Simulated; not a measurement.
# CoIr, CAM-B3LYP: a self-consistent calculation at fixed positions

Program: an electronic-structure code (development build), plane waves with its own PAW datasets. The system is an isolated atom, molecule or cluster in a periodic box.

## Input

Lengths are in Å, energies in eV and positions fractional. Keys for the starting density, mixing and convergence are left out.

```yaml
crystal:
  lattice:
    - [14.54543, 0.0, 0.0]
    - [0.0, 14.54543, 0.0]
    - [0.0, 0.0, 14.54543]
  atoms:
    - { symbol: Co, position: [0.5, 0.5, 0.328124705], spin: 3.0 }
    - { symbol: Ir, position: [0.5, 0.5, 0.671875295], spin: 3.0 }
kpoints:
  mp_grid: { grid: [1, 1, 1], shift: [0, 0, 0] }
magnetization:
  spin_polarized: true
scf:
  occupations: { method: fermi_dirac }
hamiltonian:
  pseudopotentials: { kind: paw }
  xc: cam_b3lyp
basis:
  ecutwfc: 420
```

## Result

- Free energy: -17088.8348 eV per cell, -8544.4174 eV per atom (its zero depends on the PAW datasets)
- Energy extrapolated to zero smearing: -17088.8348 eV per cell
- Valence electrons: 34
- k-points at the start of the run: 1
- Spin: collinear
- Total spin moment of the cell: about 6.0 μB

Electrons near each atom are the smooth valence density's integral over a sphere (radii in Å: Co 1.39, Ir 1.40). The spheres may overlap, only waves up to 11 Å⁻¹ are summed, and the values aren't ionic charges. The spin moments are the program's own, from other spheres that don't overlap.

| Atom | Electrons | Spin moment, μB |
|---|---|---|
| Co 1 | 15.55 | 3.02 |
| Ir 2 | 15.14 | 3.01 |

Long-wave Fourier components of the smooth valence density, as its integral over the cell times exp(-iG·r), in electrons:

| h k l | d, Å | Re | Im |
|---|---|---|---|
| 0 0 1 | 14.545 | -15.7 | -0.14 |
| 0 1 0 | 14.545 | -33.2 | 0.00 |
| 1 0 0 | 14.545 | -33.2 | 0.00 |
| 0 1 1 | 10.285 | 15.3 | 0.27 |
| 0 1 -1 | 10.285 | 15.3 | -0.27 |
| 1 0 1 | 10.285 | 15.3 | 0.27 |
| 1 0 -1 | 10.285 | 15.3 | -0.27 |
| 1 1 0 | 10.285 | 32.5 | 0.00 |
| 1 -1 0 | 10.285 | 32.5 | 0.00 |
| 1 1 1 | 8.398 | -15.0 | -0.40 |
| 1 1 -1 | 8.398 | -15.0 | 0.40 |
| 1 -1 1 | 8.398 | -15.0 | -0.40 |
| 1 -1 -1 | 8.398 | -15.0 | 0.40 |
| 0 0 2 | 7.273 | -17.3 | 0.49 |

This state isn't known to be the ground state.
